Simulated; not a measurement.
# Pr6Hg6, PBE: a self-consistent calculation at fixed positions

Program: an electronic-structure code (development build), plane waves with its own PAW datasets. The cell is a slab in vacuum. It was generated, and needn't be a real material.

## Input

Lengths are in Å, energies in eV and positions fractional. Keys for the starting density, mixing and convergence are left out.

```yaml
crystal:
  lattice:
    - [3.770744, 0.0, 0.0]
    - [0.020212, -3.80734, 0.0]
    - [0.0, 0.0, 32.053508]
  atoms:
    - { symbol: Pr, position: [0.523934, 0.490618, 0.088836] }
    - { symbol: Pr, position: [0.53192, 0.497632, 0.207245] }
    - { symbol: Pr, position: [0.542081, 0.516311, 0.327677] }
    - { symbol: Pr, position: [0.544496, 0.494495, 0.445461] }
    - { symbol: Pr, position: [0.535261, 0.498792, 0.56387] }
    - { symbol: Pr, position: [0.519464, 0.523186, 0.683377] }
    - { symbol: Hg, position: [0.995746, 0.973636, 0.032579] }
    - { symbol: Hg, position: [0.007684, 0.026043, 0.146746] }
    - { symbol: Hg, position: [0.02891, 0.980414, 0.268653] }
    - { symbol: Hg, position: [0.023559, 0.998225, 0.379985] }
    - { symbol: Hg, position: [0.057914, 0.99937, 0.502836] }
    - { symbol: Hg, position: [0.072673, 0.988394, 0.624304] }
kpoints:
  mp_grid: { grid: [5, 5, 1], shift: [0.0, 0.0, 0.0] }
magnetization:
  spin_polarized: false
scf:
  occupations: { method: fermi_dirac }
  lower_state_search: "off"
hamiltonian:
  pseudopotentials: { kind: paw }
  xc: pbe
basis:
  ecutwfc: 420
```

## Result

- Free energy: -124487.8471 eV per cell, -10373.9873 eV per atom (its zero depends on the PAW datasets)
- Energy extrapolated to zero smearing: -124486.2834 eV per cell
- Valence electrons: 198
- k-points at the start of the run: 13
- Spin: not polarised

Electrons near each atom are the smooth valence density's integral over a sphere (radii in Å: Pr 1.40, Hg 1.40). The spheres may overlap, only waves up to 11 Å⁻¹ are summed, and the values aren't ionic charges.

| Atom | Electrons |
|---|---|
| Pr 1 | 10.43 |
| Pr 2 | 10.40 |
| Pr 3 | 10.45 |
| Pr 4 | 10.41 |
| Pr 5 | 10.41 |
| Pr 6 | 10.41 |
| Hg 7 | 18.56 |
| Hg 8 | 18.69 |
| Hg 9 | 18.67 |
| Hg 10 | 18.70 |
| Hg 11 | 18.68 |
| Hg 12 | 18.68 |

Long-wave Fourier components of the smooth valence density, as its integral over the cell times exp(-iG·r), in electrons:

| h k l | d, Å | Re | Im |
|---|---|---|---|
| 0 0 1 | 32.053 | -40.3 | -57.1 |
| 0 0 2 | 16.027 | 12.4 | -40.6 |
| 0 0 3 | 10.684 | 13.9 | -5.14 |
| 0 0 4 | 8.013 | -10.3 | -10.0 |
| 0 0 5 | 6.411 | -2.40 | -16.8 |
| 0 0 6 | 5.342 | 15.2 | -3.97 |
| 0 0 7 | 4.579 | -6.40 | -3.18 |
| 0 0 8 | 4.007 | 25.5 | -25.0 |
| 0 1 0 | 3.807 | 44.0 | 4.11 |
| 0 1 1 | 3.781 | -3.72 | -19.1 |
| 0 1 -1 | 3.781 | -1.80 | 16.9 |
| 1 0 0 | 3.771 | 42.5 | -7.87 |
| 1 0 1 | 3.745 | 2.21 | -11.0 |
| 1 0 -1 | 3.745 | -3.79 | 27.7 |

This state isn't known to be the ground state.
